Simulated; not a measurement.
# Fe2O8Na4, r2SCAN: a self-consistent calculation at fixed positions

Program: an electronic-structure code (development build), plane waves with its own PAW datasets. The cell is a known structure type with other elements put in, at an estimated volume. It was generated, and needn't be a real material.

## Input

Lengths are in Å, energies in eV and positions fractional. Keys for the starting density, mixing and convergence are left out.

```yaml
crystal:
  lattice:
    - [6.25617737, 0.0, 0.0]
    - [-3.12808919, 5.4180132, 0.0]
    - [0.0, 0.0, 7.66313645]
  atoms:
    - { symbol: Fe, position: [0.3333, 0.6667, 0.677] }
    - { symbol: Fe, position: [0.6666, 0.3333, 0.177] }
    - { symbol: O, position: [0.188, 0.376, 0.75] }
    - { symbol: O, position: [0.812, 0.188, 0.25] }
    - { symbol: O, position: [0.624, 0.812, 0.75] }
    - { symbol: O, position: [0.812, 0.624, 0.25] }
    - { symbol: O, position: [0.188, 0.812, 0.75] }
    - { symbol: O, position: [0.376, 0.188, 0.25] }
    - { symbol: O, position: [0.3333, 0.6667, 0.459] }
    - { symbol: O, position: [0.6666, 0.3333, 0.959] }
    - { symbol: Na, position: [0.3333, 0.6667, 0.074] }
    - { symbol: Na, position: [0.6666, 0.3333, 0.574] }
    - { symbol: Na, position: [0.0, 0.0, 0.0] }
    - { symbol: Na, position: [0.0, 0.0, 0.5] }
kpoints:
  mp_grid: { grid: [4, 4, 3], shift: [0.0, 0.0, 0.5] }
magnetization:
  spin_polarized: false
scf:
  occupations: { method: fermi_dirac, width: 0.0975 }
  lower_state_search: "off"
hamiltonian:
  pseudopotentials: { kind: paw }
  xc: r2scan
basis:
  ecutwfc: 500
```

## Result

- Free energy: -19469.6951 eV per cell, -1390.6925 eV per atom (its zero depends on the PAW datasets)
- Energy extrapolated to zero smearing: -19469.4611 eV per cell
- Valence electrons: 116
- k-points at the start of the run: 17
- Spin: not polarised

Electrons near each atom are the smooth valence density's integral over a sphere (radii in Å: Fe 1.40, O 0.95, Na 1.40). The spheres may overlap, only waves up to 11 Å⁻¹ are summed, and the values aren't ionic charges.

| Atom | Electrons |
|---|---|
| Fe 1 | 18.56 |
| Fe 2 | 18.56 |
| O 3 | 5.62 |
| O 4 | 5.62 |
| O 5 | 5.62 |
| O 6 | 5.62 |
| O 7 | 5.62 |
| O 8 | 5.62 |
| O 9 | 5.57 |
| O 10 | 5.57 |
| Na 11 | 8.05 |
| Na 12 | 8.05 |
| Na 13 | 8.08 |
| Na 14 | 8.08 |

Long-wave Fourier components of the smooth valence density, as its integral over the cell times exp(-iG·r), in electrons:

| h k l | d, Å | Re | Im |
|---|---|---|---|
| 0 1 0 | 5.418 | -11.1 | 0.00 |
| 1 -1 0 | 5.418 | -11.1 | -0.01 |
| 1 0 0 | 5.418 | -11.1 | -0.01 |
| 0 1 1 | 4.424 | -24.6 | -7.55 |
| 0 1 -1 | 4.424 | 24.6 | -7.55 |
| 1 -1 1 | 4.424 | -24.6 | -7.55 |
| 1 -1 -1 | 4.424 | 24.6 | -7.54 |
| 1 0 1 | 4.424 | 24.6 | 7.55 |
| 1 0 -1 | 4.424 | -24.6 | 7.54 |
| 0 0 2 | 3.832 | -14.1 | -26.0 |
| 0 1 2 | 3.128 | 12.0 | 12.1 |
| 0 1 -2 | 3.128 | 12.0 | -12.1 |
| 1 -1 2 | 3.128 | 12.0 | 12.1 |
| 1 -1 -2 | 3.128 | 12.0 | -12.1 |

This state isn't known to be the ground state.
